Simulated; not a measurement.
# Th2Mg4, a composed functional: a self-consistent calculation at fixed positions

Program: an electronic-structure code (development build), plane waves with its own PAW datasets. The cell is strained, with displaced atoms. It was generated, and needn't be a real material.

## Input

Lengths are in Å, energies in eV and positions fractional. Keys for the starting density, mixing and convergence are left out.

```yaml
crystal:
  lattice:
    - [-0.009132, 4.270934, 4.249591]
    - [4.380861, -0.067307, 4.307766]
    - [4.359224, 4.307471, -0.045669]
  atoms:
    - { symbol: Th, position: [0.027031, 0.025011, 0.014909] }
    - { symbol: Th, position: [0.160483, 0.266745, 0.267499] }
    - { symbol: Mg, position: [0.643247, 0.662132, 0.625623] }
    - { symbol: Mg, position: [0.137065, 0.652481, 0.609687] }
    - { symbol: Mg, position: [0.609448, 0.607687, 0.09519] }
    - { symbol: Mg, position: [0.653413, 0.115153, 0.657223] }
kpoints:
  mp_grid: { grid: [4, 4, 4], shift: [0.0, 0.0, 0.5] }
magnetization:
  spin_polarized: false
scf:
  occupations: { method: fermi_dirac, width: 0.0174 }
  lower_state_search: "off"
hamiltonian:
  pseudopotentials: { kind: paw }
  xc: { exchange: { rpbe: 0.2, b88: 0.8 }, correlation: vwn5 }
basis:
  ecutwfc: 420
```

## Result

- Free energy: -34523.3668 eV per cell, -5753.8945 eV per atom (its zero depends on the PAW datasets)
- Energy extrapolated to zero smearing: -34523.3629 eV per cell
- Valence electrons: 64
- k-points at the start of the run: 32
- Spin: not polarised

Electrons near each atom are the smooth valence density's integral over a sphere (radii in Å: Th 1.40, Mg 1.40). The spheres may overlap, only waves up to 11 Å⁻¹ are summed, and the values aren't ionic charges.

| Atom | Electrons |
|---|---|
| Th 1 | 8.57 |
| Th 2 | 8.59 |
| Mg 3 | 8.99 |
| Mg 4 | 8.98 |
| Mg 5 | 9.03 |
| Mg 6 | 9.01 |

Long-wave Fourier components of the smooth valence density, as its integral over the cell times exp(-iG·r), in electrons:

| h k l | d, Å | Re | Im |
|---|---|---|---|
| 0 1 0 | 5.060 | -2.84 | 5.10 |
| 0 0 1 | 5.027 | -3.45 | 5.47 |
| 1 0 0 | 4.969 | 0.47 | 4.92 |
| 1 1 1 | 4.955 | -5.79 | -9.31 |
| 0 1 1 | 4.375 | -3.91 | -0.45 |
| 1 0 1 | 4.322 | -6.12 | -4.49 |
| 1 1 0 | 4.301 | 2.25 | -4.86 |
| 0 1 -1 | 3.086 | 7.74 | -5.12 |
| 1 -1 0 | 3.085 | 7.21 | 4.22 |
| 1 2 1 | 3.071 | 7.16 | 5.83 |
| 1 1 2 | 3.064 | 7.78 | -6.45 |
| 1 0 -1 | 3.063 | 7.00 | 3.36 |
| 2 1 1 | 3.012 | 4.53 | 5.65 |
| 0 2 1 | 2.644 | 18.1 | 5.20 |

This state isn't known to be the ground state.
